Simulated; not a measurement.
# Zr10Ge6, r2SCAN: a self-consistent calculation at fixed positions

Program: an electronic-structure code (development build), plane waves with its own PAW datasets. The cell is disordered. It was generated, and needn't be a real material.

## Input

Lengths are in Å, energies in eV and positions fractional. Keys for the starting density, mixing and convergence are left out.

```yaml
crystal:
  lattice:
    - [6.781316, -0.339349, 1.532256]
    - [-0.270353, 7.83652, -0.366225]
    - [-0.119092, -0.592428, 6.087217]
  atoms:
    - { symbol: Zr, position: [0.118914, 0.86979, 0.297865] }
    - { symbol: Zr, position: [0.778609, 0.63687, 0.638416] }
    - { symbol: Zr, position: [0.286737, 0.610267, 0.49355] }
    - { symbol: Zr, position: [0.747612, 0.677096, 0.167266] }
    - { symbol: Ge, position: [0.490893, 0.174651, 0.887467] }
    - { symbol: Ge, position: [0.492379, 0.40541, 0.167017] }
    - { symbol: Ge, position: [0.739476, 0.138392, 0.084769] }
    - { symbol: Ge, position: [0.301945, 0.513773, 0.913892] }
    - { symbol: Ge, position: [0.781251, 0.376619, 0.883266] }
    - { symbol: Ge, position: [0.465154, 0.919847, 0.421671] }
    - { symbol: Zr, position: [0.183782, 0.238357, 0.519286] }
    - { symbol: Zr, position: [0.614689, 0.287516, 0.494882] }
    - { symbol: Zr, position: [0.112899, 0.075283, 0.93485] }
    - { symbol: Zr, position: [0.805165, 0.019338, 0.654239] }
    - { symbol: Zr, position: [0.995361, 0.403032, 0.218992] }
    - { symbol: Zr, position: [0.434408, 0.836164, 0.863377] }
kpoints:
  mp_grid: { grid: [3, 3, 3], shift: [0.5, 0.0, 0.5] }
magnetization:
  spin_polarized: false
scf:
  occupations: { method: fermi_dirac, width: 0.0499 }
  lower_state_search: "off"
hamiltonian:
  pseudopotentials: { kind: paw }
  xc: r2scan
basis:
  ecutwfc: 500
```

## Result

- Free energy: -67762.7408 eV per cell, -4235.1713 eV per atom (its zero depends on the PAW datasets)
- Energy extrapolated to zero smearing: -67762.6760 eV per cell
- Valence electrons: 204
- k-points at the start of the run: 14
- Spin: not polarised

Electrons near each atom are the smooth valence density's integral over a sphere (radii in Å: Zr 1.40, Ge 1.40). The spheres may overlap, only waves up to 11 Å⁻¹ are summed, and the values aren't ionic charges.

| Atom | Electrons |
|---|---|
| Zr 1 | 10.17 |
| Zr 2 | 10.11 |
| Zr 3 | 10.19 |
| Zr 4 | 10.12 |
| Ge 5 | 13.69 |
| Ge 6 | 13.58 |
| Ge 7 | 13.54 |
| Ge 8 | 13.09 |
| Ge 9 | 13.52 |
| Ge 10 | 13.14 |
| Zr 11 | 10.14 |
| Zr 12 | 10.36 |
| Zr 13 | 10.25 |
| Zr 14 | 10.33 |
| Zr 15 | 10.23 |
| Zr 16 | 10.24 |

Long-wave Fourier components of the smooth valence density, as its integral over the cell times exp(-iG·r), in electrons:

| h k l | d, Å | Re | Im |
|---|---|---|---|
| 0 1 0 | 7.753 | -4.81 | -22.6 |
| 1 0 0 | 6.798 | -25.2 | 9.06 |
| 0 0 1 | 5.939 | 13.5 | -0.31 |
| 1 -1 0 | 5.286 | -12.9 | -1.81 |
| 0 1 -1 | 5.033 | -12.6 | -25.7 |
| 1 0 1 | 4.978 | -6.80 | 3.83 |
| 1 1 0 | 4.954 | 13.4 | 2.56 |
| 1 -1 1 | 4.517 | -7.39 | -4.94 |
| 0 1 1 | 4.450 | -3.02 | -13.3 |
| 1 0 -1 | 4.096 | -1.42 | 14.1 |
| 1 1 1 | 3.923 | 15.0 | 0.72 |
| 0 2 0 | 3.877 | 4.70 | 3.53 |
| 1 1 -1 | 3.695 | 13.7 | 7.98 |
| 1 -1 -1 | 3.552 | 4.18 | -1.46 |

This state isn't known to be the ground state.
